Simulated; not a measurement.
# S8Sm4Cu4, a composed functional: a self-consistent calculation at fixed positions

Program: an electronic-structure code (development build), plane waves with its own PAW datasets. The cell matches entry 1534063 of the Crystallography Open Database, at 1.038 times its volume per atom.

## Input

Lengths are in Å, energies in eV and positions fractional. Keys for the starting density, mixing and convergence are left out.

```yaml
crystal:
  lattice:
    - [6.55265272, 0.0, 0.0]
    - [0.0, 7.19733695, 0.0]
    - [-0.99723041, 0.0, 6.79179442]
  atoms:
    - { symbol: S, position: [0.57828, 0.27193, 0.0003] }
    - { symbol: S, position: [0.42172, 0.77193, 0.4997] }
    - { symbol: S, position: [0.42172, 0.72807, 0.9997] }
    - { symbol: S, position: [0.57828, 0.22807, 0.5003] }
    - { symbol: Sm, position: [0.30683, 0.05142, 0.19725] }
    - { symbol: Sm, position: [0.69317, 0.55142, 0.30275] }
    - { symbol: Sm, position: [0.69317, 0.94858, 0.80275] }
    - { symbol: Sm, position: [0.30683, 0.44858, 0.69725] }
    - { symbol: S, position: [0.08924, 0.38443, 0.28228] }
    - { symbol: S, position: [0.91076, 0.88443, 0.21772] }
    - { symbol: S, position: [0.91076, 0.61557, 0.71772] }
    - { symbol: S, position: [0.08924, 0.11557, 0.78228] }
    - { symbol: Cu, position: [0.08809, 0.65574, 0.06171] }
    - { symbol: Cu, position: [0.91191, 0.15574, 0.43829] }
    - { symbol: Cu, position: [0.91191, 0.34426, 0.93829] }
    - { symbol: Cu, position: [0.08809, 0.84426, 0.56171] }
kpoints:
  mp_grid: { grid: [3, 3, 3], shift: [0.0, 0.5, 0.0] }
magnetization:
  spin_polarized: false
scf:
  occupations: { method: fermi_dirac }
  lower_state_search: standard
hamiltonian:
  pseudopotentials: { kind: paw }
  xc: { exchange: r2scan, correlation: pbesol }
basis:
  ecutwfc: 500
```

## Result

- Free energy: -66894.6741 eV per cell, -4180.9171 eV per atom (its zero depends on the PAW datasets)
- Energy extrapolated to zero smearing: -66894.2235 eV per cell
- Valence electrons: 188
- k-points at the start of the run: 10
- Spin: not polarised

Electrons near each atom are the smooth valence density's integral over a sphere (radii in Å: S 1.32, Sm 1.40, Cu 1.40). The spheres may overlap, only waves up to 11 Å⁻¹ are summed, and the values aren't ionic charges.

| Atom | Electrons |
|---|---|
| S 1 | 5.48 |
| S 2 | 5.48 |
| S 3 | 5.48 |
| S 4 | 5.48 |
| Sm 5 | 13.58 |
| Sm 6 | 13.58 |
| Sm 7 | 13.58 |
| Sm 8 | 13.58 |
| S 9 | 5.47 |
| S 10 | 5.47 |
| S 11 | 5.47 |
| S 12 | 5.47 |
| Cu 13 | 18.54 |
| Cu 14 | 18.54 |
| Cu 15 | 18.54 |
| Cu 16 | 18.54 |

Long-wave Fourier components of the smooth valence density, as its integral over the cell times exp(-iG·r), in electrons:

| h k l | d, Å | Re | Im |
|---|---|---|---|
| 1 0 0 | 6.483 | 40.7 | 0.00 |
| 0 1 1 | 4.940 | -19.9 | 0.00 |
| 0 1 -1 | 4.940 | -19.9 | 0.00 |
| 1 1 0 | 4.817 | 17.4 | 0.00 |
| 1 -1 0 | 4.817 | -17.4 | 0.00 |
| 1 1 -1 | 4.146 | -5.66 | 0.00 |
| 1 -1 -1 | 4.146 | -5.66 | 0.00 |
| 1 1 1 | 3.743 | -50.8 | 0.00 |
| 1 -1 1 | 3.743 | -50.8 | 0.00 |
| 0 2 0 | 3.599 | -3.36 | 0.00 |
| 0 0 2 | 3.396 | 14.5 | 0.00 |
| 2 0 0 | 3.242 | 11.0 | 0.00 |
| 1 0 -2 | 3.206 | 67.2 | 0.00 |
| 0 2 1 | 3.180 | -30.3 | 0.00 |

This state isn't known to be the ground state.
